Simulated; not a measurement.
# WCs2Sn6, PBEsol +U: a self-consistent calculation at fixed positions

Program: an electronic-structure code (development build), plane waves with its own PAW datasets. The cell is a known structure type with other elements put in, at an estimated volume. It was generated, and needn't be a real material.

## Input

Lengths are in Å, energies in eV and positions fractional. Keys for the starting density, mixing and convergence are left out.

```yaml
crystal:
  lattice:
    - [0.0, 5.139685, 5.139685]
    - [5.139685, 0.0, 5.139685]
    - [5.139685, 5.139685, 0.0]
  atoms:
    - { symbol: W, position: [0.0, 0.0, 0.0] }
    - { symbol: Cs, position: [0.25, 0.25, 0.25] }
    - { symbol: Cs, position: [0.75, 0.75, 0.75] }
    - { symbol: Sn, position: [0.2312, 0.7688, 0.7688] }
    - { symbol: Sn, position: [0.7688, 0.2312, 0.7688] }
    - { symbol: Sn, position: [0.7688, 0.2312, 0.2312] }
    - { symbol: Sn, position: [0.2312, 0.7688, 0.2312] }
    - { symbol: Sn, position: [0.7688, 0.7688, 0.2312] }
    - { symbol: Sn, position: [0.2312, 0.2312, 0.7688] }
kpoints:
  mp_grid: { grid: [3, 3, 3], shift: [0.0, 0.0, 0.0] }
magnetization:
  spin_polarized: false
scf:
  occupations: { method: gaussian, width: 0.2454 }
  lower_state_search: "off"
hamiltonian:
  pseudopotentials: { kind: paw }
  xc: pbesol
  hubbard:
    projectors: all-electron-ortho-atomic
    sites: [{ species: W, l: d, u_eff: 3.3 }]
basis:
  ecutwfc: 420
```

## Result

- Free energy: -57115.8316 eV per cell, -6346.2035 eV per atom (its zero depends on the PAW datasets)
- Energy extrapolated to zero smearing: -57115.6907 eV per cell
- Valence electrons: 116
- k-points at the start of the run: 4
- Spin: not polarised

Electrons near each atom are the smooth valence density's integral over a sphere (radii in Å: W 1.40, Cs 1.40, Sn 1.40). The spheres may overlap, only waves up to 11 Å⁻¹ are summed, and the values aren't ionic charges.

| Atom | Electrons |
|---|---|
| W 1 | 13.67 |
| Cs 2 | 6.73 |
| Cs 3 | 6.73 |
| Sn 4 | 12.39 |
| Sn 5 | 12.39 |
| Sn 6 | 12.39 |
| Sn 7 | 12.39 |
| Sn 8 | 12.39 |
| Sn 9 | 12.39 |

Eigenvalues of the Hubbard occupation matrices (for one spin):

- W 1 5d: 0.52 0.52 0.52 0.73 0.73

Long-wave Fourier components of the smooth valence density, as its integral over the cell times exp(-iG·r), in electrons:

| h k l | d, Å | Re | Im |
|---|---|---|---|
| 0 0 1 | 5.935 | 20.1 | 0.00 |
| 0 1 0 | 5.935 | 20.1 | 0.00 |
| 1 0 0 | 5.935 | 20.1 | 0.00 |
| 1 1 1 | 5.935 | 20.1 | 0.00 |
| 0 1 1 | 5.140 | 22.7 | 0.00 |
| 1 0 1 | 5.140 | 22.7 | 0.00 |
| 1 1 0 | 5.140 | 22.7 | 0.00 |
| 0 1 -1 | 3.634 | -0.42 | 0.00 |
| 1 0 -1 | 3.634 | -0.42 | 0.00 |
| 1 1 2 | 3.634 | -0.42 | 0.00 |
| 1 -1 0 | 3.634 | -0.42 | 0.00 |
| 1 2 1 | 3.634 | -0.42 | 0.00 |
| 2 1 1 | 3.634 | -0.42 | 0.00 |
| 0 1 2 | 3.099 | 5.88 | 0.00 |

This state isn't known to be the ground state.
